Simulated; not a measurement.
# Se4Cu4Hg4Br4, a composed functional: a self-consistent calculation at fixed positions

Program: an electronic-structure code (development build), plane waves with its own PAW datasets. The cell is a known structure type with other elements put in, then strained and with its atoms displaced. It was generated, and needn't be a real material.

## Input

Lengths are in Å, energies in eV and positions fractional. Keys for the starting density, mixing and convergence are left out.

```yaml
crystal:
  lattice:
    - [6.898712, 0.014706, -0.012976]
    - [0.017086, 7.946441, -0.018506]
    - [-0.012633, -0.015509, 6.872911]
  atoms:
    - { symbol: Se, position: [0.112216, 0.151991, 0.311498] }
    - { symbol: Se, position: [0.877909, 0.849873, 0.796997] }
    - { symbol: Se, position: [0.400527, 0.644337, 0.822657] }
    - { symbol: Se, position: [0.601515, 0.356617, 0.31364] }
    - { symbol: Cu, position: [0.427545, 0.146616, 0.406761] }
    - { symbol: Cu, position: [0.564048, 0.839649, 0.890654] }
    - { symbol: Cu, position: [0.103424, 0.631899, 0.893357] }
    - { symbol: Cu, position: [0.924197, 0.361231, 0.396802] }
    - { symbol: Hg, position: [0.031259, 0.046339, 0.010548] }
    - { symbol: Hg, position: [0.973648, 0.965712, 0.487777] }
    - { symbol: Hg, position: [0.485491, 0.538363, 0.510569] }
    - { symbol: Hg, position: [0.526195, 0.458733, 0.005452] }
    - { symbol: Br, position: [0.392598, 0.146896, 0.775427] }
    - { symbol: Br, position: [0.596043, 0.86881, 0.283824] }
    - { symbol: Br, position: [0.091909, 0.606261, 0.287109] }
    - { symbol: Br, position: [0.897886, 0.38516, 0.770116] }
kpoints:
  mp_grid: { grid: [3, 3, 3], shift: [0.0, 0.5, 0.5] }
magnetization:
  spin_polarized: false
scf:
  occupations: { method: fermi_dirac, width: 0.0657 }
  lower_state_search: "off"
hamiltonian:
  pseudopotentials: { kind: paw }
  xc: { exchange: r2scan, correlation: pbesol }
basis:
  ecutwfc: 500
```

## Result

- Free energy: -115044.3030 eV per cell, -7190.2689 eV per atom (its zero depends on the PAW datasets)
- Energy extrapolated to zero smearing: -115044.3030 eV per cell
- Valence electrons: 248
- k-points at the start of the run: 14
- Spin: not polarised

Electrons near each atom are the smooth valence density's integral over a sphere (radii in Å: Se 1.40, Cu 1.40, Hg 1.40, Br 1.40). The spheres may overlap, only waves up to 11 Å⁻¹ are summed, and the values aren't ionic charges.

| Atom | Electrons |
|---|---|
| Se 1 | 15.96 |
| Se 2 | 15.43 |
| Se 3 | 16.42 |
| Se 4 | 15.99 |
| Cu 5 | 18.80 |
| Cu 6 | 19.04 |
| Cu 7 | 18.72 |
| Cu 8 | 18.85 |
| Hg 9 | 18.76 |
| Hg 10 | 18.90 |
| Hg 11 | 18.97 |
| Hg 12 | 19.03 |
| Br 13 | 6.14 |
| Br 14 | 6.12 |
| Br 15 | 6.16 |
| Br 16 | 6.17 |

Long-wave Fourier components of the smooth valence density, as its integral over the cell times exp(-iG·r), in electrons:

| h k l | d, Å | Re | Im |
|---|---|---|---|
| 0 1 0 | 7.946 | -6.00 | -2.00 |
| 1 0 0 | 6.899 | -4.37 | -1.92 |
| 0 0 1 | 6.873 | -2.73 | 0.04 |
| 1 1 0 | 5.220 | 39.3 | -4.58 |
| 0 1 -1 | 5.210 | 56.5 | 43.3 |
| 1 -1 0 | 5.198 | 42.5 | 3.89 |
| 0 1 1 | 5.186 | -62.4 | 37.4 |
| 1 0 -1 | 4.878 | -3.20 | -0.29 |
| 1 0 1 | 4.860 | -2.04 | -10.3 |
| 1 1 -1 | 4.169 | 24.9 | 8.79 |
| 1 -1 1 | 4.146 | -25.2 | 15.6 |
| 1 -1 -1 | 4.146 | 23.5 | 18.0 |
| 1 1 1 | 4.146 | -17.1 | 6.31 |
| 0 2 0 | 3.973 | 22.9 | -2.34 |

This state isn't known to be the ground state.
